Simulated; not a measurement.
# Ir4Si2, a composed functional: a self-consistent calculation at fixed positions

Program: an electronic-structure code (development build), plane waves with its own PAW datasets. The cell is a known structure type with other elements put in, then strained and with its atoms displaced. It was generated, and needn't be a real material.

## Input

Lengths are in Å, energies in eV and positions fractional. Keys for the starting density, mixing and convergence are left out.

```yaml
crystal:
  lattice:
    - [-2.825161, 2.88284, 2.41484]
    - [2.813726, -2.896532, 2.417522]
    - [2.8111, 2.88247, -2.431113]
  atoms:
    - { symbol: Ir, position: [0.461091, 0.441986, 0.339914] }
    - { symbol: Ir, position: [0.605175, 0.914011, 0.001777] }
    - { symbol: Ir, position: [0.134052, 0.075633, 0.64858] }
    - { symbol: Ir, position: [0.947944, 0.645798, 0.036121] }
    - { symbol: Si, position: [0.981551, 0.50053, 0.526226] }
    - { symbol: Si, position: [0.501924, 0.019671, 0.479272] }
kpoints:
  mp_grid: { grid: [3, 3, 3], shift: [0, 0, 0] }
magnetization:
  spin_polarized: false
scf:
  occupations: { method: gaussian, width: 0.1527 }
hamiltonian:
  pseudopotentials: { kind: paw }
  xc: { preset: r2scan0, exx: 0.18 }
basis:
  ecutwfc: 500
```

## Result

The hybrid ran on the mesh above. Its free energy and density were then corrected to a 5×5×5 mesh, by adding the change that an r2SCAN run showed between the two meshes.

- Free energy: -49061.3870 eV per cell, -8176.8978 eV per atom (its zero depends on the PAW datasets)
- Valence electrons: 76
- k-points at the start of the run: 14
- Spin: not polarised

Electrons near each atom are the smooth valence density's integral over a sphere (radii in Å: Ir 1.40, Si 1.40). The spheres may overlap, only waves up to 11 Å⁻¹ are summed, and the values aren't ionic charges.

| Atom | Electrons |
|---|---|
| Ir 1 | 16.40 |
| Ir 2 | 16.31 |
| Ir 3 | 16.51 |
| Ir 4 | 16.47 |
| Si 5 | 4.79 |
| Si 6 | 5.02 |

Long-wave Fourier components of the smooth valence density, as the integral over the cell of the density times exp(-iG·r), in electrons:

| h k l | d, Å | Re | Im |
|---|---|---|---|
| 1 -1 0 | 4.036 | 11.6 | -6.74 |
| 0 0 1 | 4.016 | 6.64 | -3.41 |
| 0 1 -1 | 3.714 | -0.16 | 2.16 |
| 1 0 0 | 3.693 | -1.77 | -0.44 |
| 1 0 -1 | 3.674 | -2.52 | 3.40 |
| 0 1 0 | 3.657 | 2.41 | 5.63 |
| 1 -1 1 | 2.883 | -15.2 | 3.00 |
| 1 -1 -1 | 2.812 | -14.7 | 3.15 |
| 1 1 -1 | 2.416 | -28.5 | 9.62 |
| 1 -2 1 | 2.272 | 0.14 | 22.4 |
| 0 1 -2 | 2.269 | 1.38 | 20.6 |
| 2 -1 0 | 2.267 | -6.55 | -21.3 |
| 1 0 1 | 2.256 | 5.19 | 18.6 |
| 2 -1 -1 | 2.245 | -2.65 | -16.7 |

This state isn't known to be the ground state.
